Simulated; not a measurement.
# Nd2Si4V4, PBE +U: a self-consistent calculation at fixed positions

Program: an electronic-structure code (development build), plane waves with its own PAW datasets. The cell is a known structure type with other elements put in, at an estimated volume. It was generated, and needn't be a real material.

## Input

Lengths are in Å, energies in eV and positions fractional. Keys for the starting density, mixing and convergence are left out.

```yaml
crystal:
  lattice:
    - [4.22367557, 4.22367557, 0.0]
    - [-4.22367557, 4.22367557, 0.0]
    - [2.11183779, 2.11183779, -4.91633899]
  atoms:
    - { symbol: Nd, position: [0.0, 0.0, 0.0], spin: 3.0 }
    - { symbol: Nd, position: [0.5, 0.5, 0.0], spin: 3.0 }
    - { symbol: Si, position: [0.373, 0.0, 0.254] }
    - { symbol: Si, position: [0.873, 0.5, 0.254] }
    - { symbol: Si, position: [0.127, 0.5, 0.746] }
    - { symbol: Si, position: [0.627, 0.0, 0.746] }
    - { symbol: V, position: [0.0, 0.75, 0.5], spin: 2.0 }
    - { symbol: V, position: [0.5, 0.25, 0.5], spin: 2.0 }
    - { symbol: V, position: [0.0, 0.25, 0.5], spin: 2.0 }
    - { symbol: V, position: [0.5, 0.75, 0.5], spin: 2.0 }
kpoints:
  mp_grid: { grid: [4, 3, 4], shift: [0.0, 0.0, 0.0] }
magnetization:
  spin_polarized: true
scf:
  occupations: { method: fermi_dirac }
  lower_state_search: full
hamiltonian:
  pseudopotentials: { kind: paw }
  xc: pbe
  hubbard:
    projectors: all-electron-ortho-atomic
    sites: [{ species: V, l: d, u_eff: 6.12 }]
basis:
  ecutwfc: 420
```

## Result

- Free energy: -28839.2842 eV per cell, -2883.9284 eV per atom (its zero depends on the PAW datasets)
- Energy extrapolated to zero smearing: -28839.1613 eV per cell
- Valence electrons: 96
- k-points at the start of the run: 26 (the crystal's symmetry wasn't imposed)
- Spin: collinear
- Total spin moment of the cell: about 6.5 μB

Electrons near each atom are the smooth valence density's integral over a sphere (radii in Å: Nd 1.40, Si 1.40, V 1.40). The spheres may overlap, only waves up to 11 Å⁻¹ are summed, and the values aren't ionic charges. The spin moments are the program's own, from other spheres that don't overlap.

| Atom | Electrons | Spin moment, μB |
|---|---|---|
| Nd 1 | 11.59 | -3.15 |
| Nd 2 | 11.59 | -3.15 |
| Si 3 | 3.73 | -0.06 |
| Si 4 | 3.73 | -0.06 |
| Si 5 | 3.73 | -0.06 |
| Si 6 | 3.73 | -0.06 |
| V 7 | 12.45 | 2.60 |
| V 8 | 12.45 | 2.62 |
| V 9 | 12.42 | 2.50 |
| V 10 | 12.47 | 2.65 |

Long-wave Fourier components of the smooth valence density, as its integral over the cell times exp(-iG·r), in electrons:

| h k l | d, Å | Re | Im |
|---|---|---|---|
| 0 1 0 | 5.973 | 0.00 | 0.04 |
| 1 0 1 | 5.105 | 0.05 | 0.00 |
| 1 0 0 | 5.105 | -0.05 | 0.00 |
| 0 0 1 | 4.916 | -23.2 | 0.00 |
| 1 1 1 | 3.881 | 11.8 | -0.03 |
| 1 -1 1 | 3.881 | 11.8 | 0.03 |
| 1 1 0 | 3.881 | 11.8 | 0.03 |
| 1 -1 0 | 3.881 | 11.8 | -0.03 |
| 0 1 1 | 3.796 | 0.00 | -0.03 |
| 0 1 -1 | 3.796 | 0.00 | -0.03 |
| 0 2 0 | 2.987 | -16.2 | 0.00 |
| 2 0 1 | 2.987 | -16.2 | 0.00 |
| 2 1 1 | 2.671 | 0.00 | -0.07 |
| 2 -1 1 | 2.671 | 0.00 | 0.06 |

A later search on this cell and these settings reached a lower state, so the state above isn't the ground state. An open f shell has many self-consistent states, and a run often ends in a higher one.
